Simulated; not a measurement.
# Ca2H2Cl2, PBE: a self-consistent calculation at fixed positions

Program: an electronic-structure code (development build), plane waves with its own PAW datasets. The cell is disordered. It was generated, and needn't be a real material.

## Input

Lengths are in Å, energies in eV and positions fractional. Keys for the starting density, mixing and convergence are left out.

```yaml
crystal:
  lattice:
    - [4.576956, -0.382167, 0.816981]
    - [-0.283859, 4.630095, 0.597396]
    - [0.414545, -0.920256, 5.057871]
  atoms:
    - { symbol: Ca, position: [0.906581, 0.352115, 0.120857] }
    - { symbol: Ca, position: [0.55681, 0.640478, 0.716851] }
    - { symbol: H, position: [0.020461, 0.824165, 0.412603] }
    - { symbol: H, position: [0.172474, 0.955392, 0.899112] }
    - { symbol: Cl, position: [0.133373, 0.196931, 0.558807] }
    - { symbol: Cl, position: [0.441675, 0.880151, 0.255758] }
kpoints:
  mp_grid: { grid: [4, 4, 4], shift: [0.0, 0.5, 0.0] }
magnetization:
  spin_polarized: false
scf:
  occupations: { method: fermi_dirac }
  lower_state_search: "off"
hamiltonian:
  pseudopotentials: { kind: paw }
  xc: pbe
basis:
  ecutwfc: 420
```

## Result

- Free energy: -5826.1389 eV per cell, -971.0231 eV per atom (its zero depends on the PAW datasets)
- Energy extrapolated to zero smearing: -5826.1183 eV per cell
- Valence electrons: 36
- k-points at the start of the run: 32
- Spin: not polarised

Electrons near each atom are the smooth valence density's integral over a sphere (radii in Å: Ca 1.40, H 0.66, Cl 1.28). The spheres may overlap, only waves up to 11 Å⁻¹ are summed, and the values aren't ionic charges.

| Atom | Electrons |
|---|---|
| Ca 1 | 8.39 |
| Ca 2 | 8.43 |
| H 3 | 0.61 |
| H 4 | 0.61 |
| Cl 5 | 6.30 |
| Cl 6 | 6.31 |

Long-wave Fourier components of the smooth valence density, as its integral over the cell times exp(-iG·r), in electrons:

| h k l | d, Å | Re | Im |
|---|---|---|---|
| 0 0 1 | 4.971 | -1.44 | -1.25 |
| 0 1 0 | 4.643 | -2.20 | -0.27 |
| 1 0 0 | 4.472 | -0.60 | -0.06 |
| 1 0 1 | 3.863 | 2.58 | 0.16 |
| 0 1 -1 | 3.438 | 0.88 | 2.12 |
| 1 -1 0 | 3.409 | -0.04 | 6.90 |
| 0 1 1 | 3.350 | -6.10 | -4.95 |
| 1 -1 1 | 3.150 | -8.77 | 12.7 |
| 1 1 0 | 3.061 | -1.11 | -17.4 |
| 1 0 -1 | 2.963 | 1.54 | 8.01 |
| 1 1 1 | 2.817 | 1.31 | 1.81 |
| 1 -1 -1 | 2.563 | -6.00 | -11.0 |
| 0 0 2 | 2.486 | -4.25 | -7.06 |
| 1 0 2 | 2.462 | 10.8 | -4.54 |

This state isn't known to be the ground state.
